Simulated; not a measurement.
# Ga2Mn6N2, PBE: a self-consistent calculation at fixed positions

Program: an electronic-structure code (development build), plane waves with its own PAW datasets. The cell is strained, with displaced atoms. It was generated, and needn't be a real material.

## Input

Lengths are in Å, energies in eV and positions fractional. Keys for the starting density, mixing and convergence are left out.

```yaml
crystal:
  lattice:
    - [3.997876, -0.03072, -4.031499]
    - [-0.02988, 3.911406, 0.000841]
    - [4.08507, -0.029039, 4.118693]
  atoms:
    - { symbol: Ga, position: [0.006596, 0.996992, 0.009845] }
    - { symbol: Ga, position: [0.510938, 0.996613, 0.502585] }
    - { symbol: Mn, position: [0.255445, 0.511992, 0.755687] }
    - { symbol: Mn, position: [0.765618, 0.526136, 0.25413] }
    - { symbol: Mn, position: [0.000989, 0.010041, 0.489156] }
    - { symbol: Mn, position: [0.498443, 0.009792, 0.006192] }
    - { symbol: Mn, position: [0.252949, 0.498049, 0.245738] }
    - { symbol: Mn, position: [0.734174, 0.492512, 0.750539] }
    - { symbol: "N", position: [0.980866, 0.485018, 0.493185] }
    - { symbol: "N", position: [0.516883, 0.525204, 0.013747] }
kpoints:
  mp_grid: { grid: [3, 5, 3], shift: [0.5, 0.5, 0.5] }
magnetization:
  spin_polarized: false
scf:
  occupations: { method: fermi_dirac }
  lower_state_search: "off"
hamiltonian:
  pseudopotentials: { kind: paw }
  xc: pbe
basis:
  ecutwfc: 420
```

## Result

- Free energy: -31726.5321 eV per cell, -3172.6532 eV per atom (its zero depends on the PAW datasets)
- Energy extrapolated to zero smearing: -31726.2214 eV per cell
- Valence electrons: 126
- k-points at the start of the run: 23
- Spin: not polarised

Electrons near each atom are the smooth valence density's integral over a sphere (radii in Å: Ga 1.40, Mn 1.40, N 1.02). The spheres may overlap, only waves up to 11 Å⁻¹ are summed, and the values aren't ionic charges.

| Atom | Electrons |
|---|---|
| Ga 1 | 11.96 |
| Ga 2 | 11.96 |
| Mn 3 | 14.45 |
| Mn 4 | 14.99 |
| Mn 5 | 14.86 |
| Mn 6 | 14.84 |
| Mn 7 | 14.58 |
| Mn 8 | 14.67 |
| N 9 | 5.05 |
| N 10 | 5.05 |

Long-wave Fourier components of the smooth valence density, as the integral over the cell of the density times exp(-iG·r), in electrons:

| h k l | d, Å | Re | Im |
|---|---|---|---|
| 0 0 1 | 5.801 | 0.53 | -2.54 |
| 1 0 0 | 5.677 | -0.72 | 0.97 |
| 1 0 -1 | 4.074 | -11.2 | 1.32 |
| 1 0 1 | 4.040 | -11.2 | -5.90 |
| 0 1 0 | 3.911 | -10.8 | 1.31 |
| 0 1 -1 | 3.258 | -1.72 | 2.13 |
| 1 -1 0 | 3.237 | 1.21 | 0.24 |
| 0 1 1 | 3.227 | 0.92 | -0.38 |
| 1 1 0 | 3.204 | -0.02 | -1.21 |
| 0 0 2 | 2.900 | 3.60 | -0.28 |
| 2 0 0 | 2.839 | 3.90 | -0.72 |
| 1 -1 1 | 2.832 | 3.71 | -3.49 |
| 1 -1 -1 | 2.822 | 3.71 | 0.47 |
| 1 1 -1 | 2.821 | 3.53 | -2.72 |

This state isn't known to be the ground state. Spin polarisation was switched off, and a magnetic state may lie much lower.
